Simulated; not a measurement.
# EuHg, a composed functional: a self-consistent calculation at fixed positions

Program: an electronic-structure code (development build), plane waves with its own PAW datasets. The cell is a known structure type with other elements put in, at an estimated volume. It was generated, and needn't be a real material.

## Input

Lengths are in Å, energies in eV and positions fractional. Keys for the starting density, mixing and convergence are left out.

```yaml
crystal:
  lattice:
    - [3.835204, 0.0, 0.0]
    - [0.0, 3.835204, 0.0]
    - [0.0, 0.0, 3.835204]
  atoms:
    - { symbol: Eu, position: [0.5, 0.5, 0.5] }
    - { symbol: Hg, position: [0.0, 0.0, 0.0] }
kpoints:
  mp_grid: { grid: [5, 5, 5], shift: [0.5, 0.5, 0.5] }
magnetization:
  spin_polarized: false
scf:
  occupations: { method: fermi_dirac, width: 0.0684 }
  lower_state_search: "off"
hamiltonian:
  pseudopotentials: { kind: paw }
  xc: { exchange: rpbe, correlation: lda }
basis:
  ecutwfc: 420
```

## Result

- Free energy: -22766.8570 eV per cell, -11383.4285 eV per atom (its zero depends on the PAW datasets)
- Energy extrapolated to zero smearing: -22766.7373 eV per cell
- Valence electrons: 37
- k-points at the start of the run: 10
- Spin: not polarised

Electrons near each atom are the smooth valence density's integral over a sphere (radii in Å: Eu 1.40, Hg 1.40). The spheres may overlap, only waves up to 11 Å⁻¹ are summed, and the values aren't ionic charges.

| Atom | Electrons |
|---|---|
| Eu 1 | 14.76 |
| Hg 2 | 18.69 |

Long-wave Fourier components of the smooth valence density, as its integral over the cell times exp(-iG·r), in electrons:

| h k l | d, Å | Re | Im |
|---|---|---|---|
| 0 0 1 | 3.835 | 3.28 | 0.00 |
| 0 1 0 | 3.835 | 3.28 | 0.00 |
| 1 0 0 | 3.835 | 3.28 | 0.00 |
| 0 1 1 | 2.712 | 20.2 | 0.00 |
| 0 1 -1 | 2.712 | 20.2 | 0.00 |
| 1 0 1 | 2.712 | 20.2 | 0.00 |
| 1 0 -1 | 2.712 | 20.2 | 0.00 |
| 1 1 0 | 2.712 | 20.2 | 0.00 |
| 1 -1 0 | 2.712 | 20.2 | 0.00 |
| 1 1 1 | 2.214 | 1.91 | 0.00 |
| 1 1 -1 | 2.214 | 1.91 | 0.00 |
| 1 -1 1 | 2.214 | 1.91 | 0.00 |
| 1 -1 -1 | 2.214 | 1.91 | 0.00 |
| 0 0 2 | 1.918 | 12.7 | 0.00 |

A later search on this cell and these settings reached a state 33 meV per atom lower, so the state above isn't the ground state.
